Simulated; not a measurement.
# Mn2Al2F10, r2SCAN: a self-consistent calculation at fixed positions

Program: an electronic-structure code (development build), plane waves with its own PAW datasets. The cell matches entry 1000348 of the Crystallography Open Database, at 1.050 times its volume per atom.

## Input

Lengths are in Å, energies in eV and positions fractional. Keys for the starting density, mixing and convergence are left out.

```yaml
crystal:
  lattice:
    - [3.641866, 0.0, 0.0]
    - [1.820933, -5.006968, 0.0]
    - [0.0, 0.0, -9.691792]
  atoms:
    - { symbol: Mn, position: [0.5, 0.0, 0.0] }
    - { symbol: Mn, position: [0.5, 0.0, 0.5] }
    - { symbol: Al, position: [0.2059, 0.5882, 0.75] }
    - { symbol: Al, position: [0.7941, 0.4118, 0.25] }
    - { symbol: F, position: [0.3296, 0.3408, 0.8824] }
    - { symbol: F, position: [0.6704, 0.6592, 0.3824] }
    - { symbol: F, position: [0.6704, 0.6592, 0.1176] }
    - { symbol: F, position: [0.3296, 0.3408, 0.6176] }
    - { symbol: F, position: [0.0731, 0.8538, 0.8844] }
    - { symbol: F, position: [0.9269, 0.1462, 0.3844] }
    - { symbol: F, position: [0.9269, 0.1462, 0.1156] }
    - { symbol: F, position: [0.0731, 0.8538, 0.6156] }
    - { symbol: F, position: [0.6923, 0.6154, 0.75] }
    - { symbol: F, position: [0.3077, 0.3846, 0.25] }
kpoints:
  mp_grid: { grid: [5, 4, 2], shift: [0.5, 0.5, 0.5] }
magnetization:
  spin_polarized: false
scf:
  occupations: { method: fermi_dirac }
  lower_state_search: "off"
hamiltonian:
  pseudopotentials: { kind: paw }
  xc: r2scan
basis:
  ecutwfc: 500
```

## Result

- Free energy: -16996.5430 eV per cell, -1214.0388 eV per atom (its zero depends on the PAW datasets)
- Energy extrapolated to zero smearing: -16996.3120 eV per cell
- Valence electrons: 106
- k-points at the start of the run: 10
- Spin: not polarised

Electrons near each atom are the smooth valence density's integral over a sphere (radii in Å: Mn 1.40, Al 1.40, F 0.96). The spheres may overlap, only waves up to 11 Å⁻¹ are summed, and the values aren't ionic charges.

| Atom | Electrons |
|---|---|
| Mn 1 | 13.92 |
| Mn 2 | 13.92 |
| Al 3 | 4.34 |
| Al 4 | 4.34 |
| F 5 | 6.79 |
| F 6 | 6.79 |
| F 7 | 6.79 |
| F 8 | 6.79 |
| F 9 | 6.76 |
| F 10 | 6.76 |
| F 11 | 6.76 |
| F 12 | 6.76 |
| F 13 | 6.84 |
| F 14 | 6.84 |

Long-wave Fourier components of the smooth valence density, as the integral over the cell of the density times exp(-iG·r), in electrons:

| h k l | d, Å | Re | Im |
|---|---|---|---|
| 0 1 0 | 5.007 | 14.9 | 0.00 |
| 0 0 2 | 4.846 | 15.0 | 0.00 |
| 0 1 1 | 4.448 | -8.44 | 0.00 |
| 0 1 -1 | 4.448 | 8.44 | 0.00 |
| 0 1 2 | 3.482 | 32.4 | 0.00 |
| 0 1 -2 | 3.482 | 32.4 | 0.00 |
| 1 0 0 | 3.423 | -16.1 | 0.00 |
| 1 1 0 | 3.423 | -16.1 | 0.00 |
| 1 0 1 | 3.227 | 10.4 | 0.00 |
| 1 0 -1 | 3.227 | -10.4 | 0.00 |
| 1 1 1 | 3.227 | -10.4 | 0.00 |
| 1 1 -1 | 3.227 | 10.4 | 0.00 |
| 1 0 2 | 2.796 | -14.8 | 0.00 |
| 1 0 -2 | 2.796 | -14.8 | 0.00 |

This state isn't known to be the ground state. Spin polarisation was switched off, and a magnetic state may lie much lower.
